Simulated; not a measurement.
# Sn8Ru2Li2, r2SCAN: a self-consistent calculation at fixed positions

Program: an electronic-structure code (development build), plane waves with its own PAW datasets. The cell is a slab in vacuum. It was generated, and needn't be a real material.

## Input

Lengths are in Å, energies in eV and positions fractional. Keys for the starting density, mixing and convergence are left out.

```yaml
crystal:
  lattice:
    - [6.838849, 0.0, 0.0]
    - [3.291086, 6.653182, 0.0]
    - [0.0, 0.0, 21.70828473]
  atoms:
    - { symbol: Sn, position: [0.136907, 0.539027, 0.54183024] }
    - { symbol: Sn, position: [0.844689, 0.757012, 0.39436698] }
    - { symbol: Sn, position: [0.393562, 0.611202, 0.45671539] }
    - { symbol: Sn, position: [0.700234, 0.399968, 0.58070893] }
    - { symbol: Sn, position: [0.64558, 0.193449, 0.47371721] }
    - { symbol: Sn, position: [0.939266, 0.880814, 0.60844442] }
    - { symbol: Sn, position: [0.190032, 0.326956, 0.39155558] }
    - { symbol: Sn, position: [0.176596, 0.07139, 0.52640532] }
    - { symbol: Ru, position: [0.902349, 0.372089, 0.45091803] }
    - { symbol: Ru, position: [0.4576, 0.180359, 0.58295721] }
    - { symbol: Li, position: [0.061074, 0.056601, 0.39372245] }
    - { symbol: Li, position: [0.610999, 0.805898, 0.53466495] }
kpoints:
  mp_grid: { grid: [3, 3, 1], shift: [0.0, 0.5, 0.0] }
magnetization:
  spin_polarized: false
scf:
  occupations: { method: fermi_dirac }
  lower_state_search: "off"
hamiltonian:
  pseudopotentials: { kind: paw }
  xc: r2scan
efield:
  axis: 3
  dipole_correction: true
  amplitude: -0.233
basis:
  ecutwfc: 500
```

## Result

- Free energy: -60494.8405 eV per cell, -5041.2367 eV per atom (its zero depends on the PAW datasets)
- Energy extrapolated to zero smearing: -60494.7102 eV per cell
- Valence electrons: 150
- k-points at the start of the run: 5
- Spin: not polarised

Electrons near each atom are the smooth valence density's integral over a sphere (radii in Å: Sn 1.40, Ru 1.40, Li 1.40). The spheres may overlap, only waves up to 11 Å⁻¹ are summed, and the values aren't ionic charges.

| Atom | Electrons |
|---|---|
| Sn 1 | 12.28 |
| Sn 2 | 12.05 |
| Sn 3 | 12.23 |
| Sn 4 | 12.14 |
| Sn 5 | 12.30 |
| Sn 6 | 12.15 |
| Sn 7 | 12.49 |
| Sn 8 | 12.24 |
| Ru 9 | 15.35 |
| Ru 10 | 15.00 |
| Li 11 | 2.74 |
| Li 12 | 2.65 |

Long-wave Fourier components of the smooth valence density, as its integral over the cell times exp(-iG·r), in electrons:

| h k l | d, Å | Re | Im |
|---|---|---|---|
| 0 0 1 | 21.708 | -132 | 0.09 |
| 0 0 2 | 10.854 | 87.3 | -1.10 |
| 0 0 3 | 7.236 | -33.5 | 2.94 |
| 0 1 0 | 6.653 | -12.7 | -25.3 |
| 0 1 1 | 6.361 | 13.9 | 33.4 |
| 0 1 -1 | 6.361 | 11.0 | 14.6 |
| 1 0 0 | 6.130 | 13.3 | 1.99 |
| 1 1 0 | 6.035 | -5.20 | 14.6 |
| 1 0 1 | 5.899 | -11.8 | -7.81 |
| 1 0 -1 | 5.899 | -7.56 | 6.25 |
| 1 1 1 | 5.814 | -5.38 | -0.33 |
| 1 1 -1 | 5.814 | 9.91 | -20.4 |
| 0 1 2 | 5.672 | -14.3 | -35.2 |
| 0 1 -2 | 5.672 | -8.43 | -5.12 |

This state isn't known to be the ground state.
